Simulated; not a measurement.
# Os2Tl4, HSE06: a self-consistent calculation at fixed positions

Program: an electronic-structure code (development build), plane waves with its own PAW datasets. The cell is a known structure type with other elements put in, at an estimated volume. It was generated, and needn't be a real material.

## Input

Lengths are in Å, energies in eV and positions fractional. Keys for the starting density, mixing and convergence are left out.

```yaml
crystal:
  lattice:
    - [6.61897502, 0.0, 0.0]
    - [0.0, 4.05843201, 0.0]
    - [0.0, 0.0, 5.78807051]
  atoms:
    - { symbol: Os, position: [0.25, 0.25, 0.1535], spin: 2.0 }
    - { symbol: Os, position: [0.75, 0.75, 0.8465], spin: 2.0 }
    - { symbol: Tl, position: [0.058, 0.25, 0.632], spin: 0.0 }
    - { symbol: Tl, position: [0.442, 0.25, 0.632], spin: 0.0 }
    - { symbol: Tl, position: [0.558, 0.75, 0.368], spin: 0.0 }
    - { symbol: Tl, position: [0.942, 0.75, 0.368], spin: 0.0 }
kpoints:
  mp_grid: { grid: [3, 5, 3], shift: [0, 0, 0] }
magnetization:
  spin_polarized: true
scf:
  occupations: { method: fermi_dirac, width: 0.0185 }
hamiltonian:
  pseudopotentials: { kind: paw }
  xc: hse06
basis:
  ecutwfc: 420
```

## Result

- Free energy: -68550.2837 eV per cell, -11425.0473 eV per atom (its zero depends on the PAW datasets)
- Energy extrapolated to zero smearing: -68550.2831 eV per cell
- Valence electrons: 84
- k-points at the start of the run: 12
- Spin: collinear
- Total spin moment of the cell: about 3.9 μB

Electrons near each atom are the smooth valence density's integral over a sphere (radii in Å: Os 1.40, Tl 1.40). The spheres may overlap, only waves up to 11 Å⁻¹ are summed, and the values aren't ionic charges. The spin moments are the program's own, from other spheres that don't overlap.

| Atom | Electrons | Spin moment, μB |
|---|---|---|
| Os 1 | 14.29 | 2.10 |
| Os 2 | 14.29 | 2.10 |
| Tl 3 | 11.53 | -0.03 |
| Tl 4 | 11.53 | -0.03 |
| Tl 5 | 11.53 | -0.03 |
| Tl 6 | 11.53 | -0.03 |

Long-wave Fourier components of the smooth valence density, as its integral over the cell times exp(-iG·r), in electrons:

| h k l | d, Å | Re | Im |
|---|---|---|---|
| 0 0 1 | 5.788 | -13.4 | 0.00 |
| 1 0 1 | 4.357 | -9.97 | 0.00 |
| 1 0 -1 | 4.357 | 9.97 | 0.00 |
| 1 1 0 | 3.460 | -31.9 | 0.00 |
| 1 -1 0 | 3.460 | 31.9 | 0.00 |
| 0 1 1 | 3.323 | 6.18 | 0.00 |
| 0 1 -1 | 3.323 | -6.18 | 0.00 |
| 2 0 0 | 3.309 | 2.75 | 0.00 |
| 1 1 1 | 2.970 | -3.44 | 0.00 |
| 1 1 -1 | 2.970 | -3.44 | 0.00 |
| 1 -1 1 | 2.970 | 3.44 | 0.00 |
| 1 -1 -1 | 2.970 | 3.44 | 0.00 |
| 0 0 2 | 2.894 | -8.49 | 0.00 |
| 2 0 1 | 2.873 | -23.1 | 0.00 |

This state isn't known to be the ground state.
